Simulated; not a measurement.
# Ti4Gd4Si4, PBE: a self-consistent calculation at fixed positions

Program: an electronic-structure code (development build), plane waves with its own PAW datasets. The cell is strained, with displaced atoms. It was generated, and needn't be a real material.

## Input

Lengths are in Å, energies in eV and positions fractional. Keys for the starting density, mixing and convergence are left out.

```yaml
crystal:
  lattice:
    - [8.186585, 0.070777, -0.100726]
    - [0.035388, 4.026404, 0.05306]
    - [3.998192, 0.13558, 7.57105]
  atoms:
    - { symbol: Ti, position: [0.380568, 0.260986, 0.996728] }
    - { symbol: Ti, position: [0.870831, 0.255916, 0.002281] }
    - { symbol: Ti, position: [0.12826, 0.747895, 0.997876] }
    - { symbol: Ti, position: [0.619044, 0.742587, 0.000744] }
    - { symbol: Gd, position: [0.302989, 0.264402, 0.645624] }
    - { symbol: Gd, position: [0.799033, 0.245987, 0.650508] }
    - { symbol: Gd, position: [0.199865, 0.740159, 0.346811] }
    - { symbol: Gd, position: [0.701311, 0.742317, 0.356189] }
    - { symbol: Si, position: [0.005874, 0.245034, 0.241394] }
    - { symbol: Si, position: [0.511906, 0.268992, 0.24122] }
    - { symbol: Si, position: [0.502556, 0.753254, 0.747524] }
    - { symbol: Si, position: [0.000974, 0.749799, 0.755693] }
kpoints:
  mp_grid: { grid: [3, 5, 3], shift: [0.5, 0.0, 0.0] }
magnetization:
  spin_polarized: false
scf:
  occupations: { method: fermi_dirac }
  lower_state_search: "off"
hamiltonian:
  pseudopotentials: { kind: paw }
  xc: pbe
basis:
  ecutwfc: 420
```

## Result

- Free energy: -49849.7252 eV per cell, -4154.1438 eV per atom (its zero depends on the PAW datasets)
- Energy extrapolated to zero smearing: -49847.9938 eV per cell
- Valence electrons: 136
- k-points at the start of the run: 23
- Spin: not polarised

Electrons near each atom are the smooth valence density's integral over a sphere (radii in Å: Ti 1.40, Gd 1.40, Si 1.40). The spheres may overlap, only waves up to 11 Å⁻¹ are summed, and the values aren't ionic charges.

| Atom | Electrons |
|---|---|
| Ti 1 | 10.87 |
| Ti 2 | 10.85 |
| Ti 3 | 10.85 |
| Ti 4 | 10.88 |
| Gd 5 | 15.89 |
| Gd 6 | 15.89 |
| Gd 7 | 15.89 |
| Gd 8 | 15.90 |
| Si 9 | 3.43 |
| Si 10 | 3.44 |
| Si 11 | 3.44 |
| Si 12 | 3.40 |

Long-wave Fourier components of the smooth valence density, as its integral over the cell times exp(-iG·r), in electrons:

| h k l | d, Å | Re | Im |
|---|---|---|---|
| 0 0 1 | 7.618 | 5.56 | 0.13 |
| 1 0 0 | 7.286 | -1.15 | 0.36 |
| 1 0 1 | 7.135 | -0.62 | -1.06 |
| 1 0 -1 | 4.364 | 0.10 | 0.18 |
| 1 0 2 | 4.267 | -1.34 | 0.94 |
| 2 0 1 | 4.092 | 0.79 | 0.00 |
| 0 1 0 | 4.025 | -3.92 | 0.06 |
| 0 0 2 | 3.809 | 12.1 | -0.19 |
| 2 0 0 | 3.643 | -31.9 | -0.11 |
| 0 1 1 | 3.599 | 31.7 | 0.55 |
| 2 0 2 | 3.567 | 32.1 | -0.07 |
| 1 1 1 | 3.549 | 0.47 | -1.03 |
| 1 1 0 | 3.528 | 1.89 | 1.80 |
| 0 1 -1 | 3.520 | -31.8 | -0.72 |

This state isn't known to be the ground state.
